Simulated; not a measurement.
# Rb2Br6W, r2SCAN: a self-consistent calculation at fixed positions

Program: an electronic-structure code (development build), plane waves with its own PAW datasets. The cell is disordered. It was generated, and needn't be a real material.

## Input

Lengths are in Å, energies in eV and positions fractional. Keys for the starting density, mixing and convergence are left out.

```yaml
crystal:
  lattice:
    - [7.112878, 0.200173, 0.528776]
    - [0.092096, 7.214119, 0.120939]
    - [0.305607, 0.920915, 6.108992]
  atoms:
    - { symbol: Rb, position: [0.466186, 0.842553, 0.576184] }
    - { symbol: Rb, position: [0.378927, 0.211022, 0.017244] }
    - { symbol: Br, position: [0.292957, 0.664976, 0.144893] }
    - { symbol: Br, position: [0.159065, 0.48246, 0.605034] }
    - { symbol: Br, position: [0.819667, 0.292171, 0.717971] }
    - { symbol: Br, position: [0.53652, 0.39423, 0.441011] }
    - { symbol: Br, position: [0.910139, 0.062168, 0.109174] }
    - { symbol: Br, position: [0.965453, 0.397462, 0.268897] }
    - { symbol: W, position: [0.8776, 0.7107, 0.891022] }
kpoints:
  mp_grid: { grid: [3, 3, 3], shift: [0.5, 0.0, 0.5] }
magnetization:
  spin_polarized: false
scf:
  occupations: { method: fermi_dirac }
  lower_state_search: "off"
hamiltonian:
  pseudopotentials: { kind: paw }
  xc: r2scan
basis:
  ecutwfc: 500
```

## Result

- Free energy: -33706.9489 eV per cell, -3745.2165 eV per atom (its zero depends on the PAW datasets)
- Energy extrapolated to zero smearing: -33706.7672 eV per cell
- Valence electrons: 74
- k-points at the start of the run: 14
- Spin: not polarised

Electrons near each atom are the smooth valence density's integral over a sphere (radii in Å: Rb 1.40, Br 1.40, W 1.40). The spheres may overlap, only waves up to 11 Å⁻¹ are summed, and the values aren't ionic charges.

| Atom | Electrons |
|---|---|
| Rb 1 | 7.45 |
| Rb 2 | 7.45 |
| Br 3 | 6.04 |
| Br 4 | 6.05 |
| Br 5 | 6.01 |
| Br 6 | 6.04 |
| Br 7 | 5.99 |
| Br 8 | 6.04 |
| W 9 | 11.70 |

Long-wave Fourier components of the smooth valence density, as its integral over the cell times exp(-iG·r), in electrons:

| h k l | d, Å | Re | Im |
|---|---|---|---|
| 0 1 0 | 7.114 | -11.8 | -0.03 |
| 1 0 0 | 7.076 | 5.23 | 2.08 |
| 0 0 1 | 6.055 | 6.17 | 2.98 |
| 1 1 0 | 5.072 | -4.58 | 4.40 |
| 0 1 1 | 5.031 | 0.55 | 2.90 |
| 1 -1 0 | 4.964 | -5.42 | 1.08 |
| 1 0 1 | 4.904 | 3.74 | 4.15 |
| 1 0 -1 | 4.347 | 16.4 | 1.17 |
| 1 1 1 | 4.345 | -6.26 | 0.66 |
| 0 1 -1 | 4.281 | 12.0 | 2.72 |
| 1 -1 -1 | 3.893 | 5.20 | -9.23 |
| 1 -1 1 | 3.787 | 14.3 | -10.5 |
| 0 2 0 | 3.557 | -10.9 | 2.11 |
| 1 1 -1 | 3.550 | -3.74 | 16.0 |

This state isn't known to be the ground state.
